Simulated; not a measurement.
# BiW, HSE06: a self-consistent calculation at fixed positions

Program: an electronic-structure code (development build), plane waves with its own PAW datasets. The cell is a known structure type with other elements put in, then strained and with its atoms displaced. It was generated, and needn't be a real material.

## Input

Lengths are in Å, energies in eV and positions fractional. Keys for the starting density, mixing and convergence are left out.

```yaml
crystal:
  lattice:
    - [-0.036419, 3.01556, 3.027876]
    - [2.996364, -0.003617, 2.995074]
    - [2.979847, 2.966242, 0.0129]
  atoms:
    - { symbol: Bi, position: [0.986921, 0.998789, 0.009468] }
    - { symbol: W, position: [0.49344, 0.48269, 0.517642], spin: 1.0 }
kpoints:
  mp_grid: { grid: [3, 3, 3], shift: [0, 0, 0] }
magnetization:
  spin_polarized: true
scf:
  occupations: { method: fermi_dirac }
hamiltonian:
  pseudopotentials: { kind: paw }
  xc: hse06
basis:
  ecutwfc: 420
```

## Result

The hybrid ran on the mesh above. Its free energy and density were then corrected to a 5×5×5 mesh, by adding the change that a PBE run showed between the two meshes.

- Free energy: -22782.5698 eV per cell, -11391.2849 eV per atom (its zero depends on the PAW datasets)
- Valence electrons: 29
- k-points at the start of the run: 14
- Spin: collinear
- Total spin moment of the cell: about 3.4 μB

Electrons near each atom are the smooth valence density's integral over a sphere (radii in Å: Bi 1.40, W 1.40). The spheres may overlap, only waves up to 11 Å⁻¹ are summed, and the values aren't ionic charges. The spin moments are the program's own, from other spheres that don't overlap.

| Atom | Electrons | Spin moment, μB |
|---|---|---|
| Bi 1 | 12.98 | -0.14 |
| W 2 | 12.07 | 2.41 |

Long-wave Fourier components of the smooth valence density, as its integral over the cell times exp(-iG·r), in electrons:

| h k l | d, Å | Re | Im |
|---|---|---|---|
| 1 0 0 | 3.511 | 0.65 | 0.41 |
| 0 1 0 | 3.461 | 0.71 | -0.87 |
| 1 1 1 | 3.455 | 0.66 | -0.06 |
| 0 0 1 | 3.435 | 0.69 | 0.40 |
| 0 1 1 | 3.006 | 15.2 | -0.42 |
| 1 1 0 | 3.005 | 15.0 | 1.80 |
| 1 0 1 | 2.992 | 15.1 | -0.34 |
| 1 -1 0 | 2.139 | 9.39 | 0.06 |
| 2 1 1 | 2.136 | 9.35 | 0.91 |
| 1 0 -1 | 2.132 | 9.28 | 1.37 |
| 1 2 1 | 2.118 | 9.22 | 0.84 |
| 0 1 -1 | 2.104 | 9.05 | 1.28 |
| 1 1 2 | 2.102 | 9.14 | -0.45 |
| 1 -1 -1 | 1.826 | 0.32 | 0.33 |

This state isn't known to be the ground state.
